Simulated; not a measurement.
# F6Cr2K2, r2SCAN: a self-consistent calculation at fixed positions

Program: an electronic-structure code (development build), plane waves with its own PAW datasets. The cell is strained, with displaced atoms. It was generated, and needn't be a real material.

## Input

Lengths are in Å, energies in eV and positions fractional. Keys for the starting density, mixing and convergence are left out.

```yaml
crystal:
  lattice:
    - [-0.379122, 5.887114, -5.1e-05]
    - [2.755848, 2.943602, 4.335362]
    - [2.755457, 2.943652, -4.335147]
  atoms:
    - { symbol: F, position: [0.967428, 0.240346, 0.222872] }
    - { symbol: F, position: [0.050459, 0.751728, 0.761279] }
    - { symbol: F, position: [0.498936, 0.23971, 0.776215] }
    - { symbol: F, position: [0.50823, 0.783799, 0.225503] }
    - { symbol: F, position: [0.435935, 0.302994, 0.276133] }
    - { symbol: F, position: [0.548497, 0.726858, 0.716963] }
    - { symbol: Cr, position: [0.480868, 0.521673, 0.484623] }
    - { symbol: K, position: [0.005436, 0.254794, 0.735057] }
    - { symbol: K, position: [0.010061, 0.758951, 0.238107] }
    - { symbol: Cr, position: [0.495908, 0.998092, 0.005427] }
kpoints:
  mp_grid: { grid: [4, 4, 4], shift: [0.0, 0.5, 0.5] }
magnetization:
  spin_polarized: false
scf:
  occupations: { method: fermi_dirac }
  lower_state_search: "off"
hamiltonian:
  pseudopotentials: { kind: paw }
  xc: r2scan
basis:
  ecutwfc: 500
```

## Result

- Free energy: -14713.7100 eV per cell, -1471.3710 eV per atom (its zero depends on the PAW datasets)
- Energy extrapolated to zero smearing: -14713.4810 eV per cell
- Valence electrons: 88
- k-points at the start of the run: 32
- Spin: not polarised

Electrons near each atom are the smooth valence density's integral over a sphere (radii in Å: F 0.96, Cr 1.40, K 1.40). The spheres may overlap, only waves up to 11 Å⁻¹ are summed, and the values aren't ionic charges.

| Atom | Electrons |
|---|---|
| F 1 | 6.71 |
| F 2 | 6.75 |
| F 3 | 6.72 |
| F 4 | 6.76 |
| F 5 | 6.76 |
| F 6 | 6.74 |
| Cr 7 | 13.52 |
| K 8 | 7.81 |
| K 9 | 7.82 |
| Cr 10 | 13.38 |

Long-wave Fourier components of the smooth valence density, as its integral over the cell times exp(-iG·r), in electrons:

| h k l | d, Å | Re | Im |
|---|---|---|---|
| 1 0 1 | 4.870 | 0.39 | 2.35 |
| 1 1 0 | 4.870 | 0.55 | -0.50 |
| 0 1 0 | 4.866 | -0.51 | 1.82 |
| 0 0 1 | 4.865 | 1.16 | -1.48 |
| 0 1 -1 | 4.335 | 22.2 | -1.37 |
| 1 0 0 | 4.300 | -21.5 | -3.23 |
| 1 1 1 | 4.032 | -20.5 | -0.25 |
| 1 -1 1 | 3.053 | -17.3 | -5.41 |
| 1 1 -1 | 3.053 | -18.0 | 1.04 |
| 1 2 0 | 2.953 | -17.5 | -0.93 |
| 1 0 2 | 2.952 | -16.1 | -3.44 |
| 2 1 1 | 2.944 | 20.0 | 0.27 |
| 0 1 1 | 2.939 | 18.6 | -1.13 |
| 1 -1 2 | 2.594 | 5.87 | 4.07 |

This state isn't known to be the ground state.
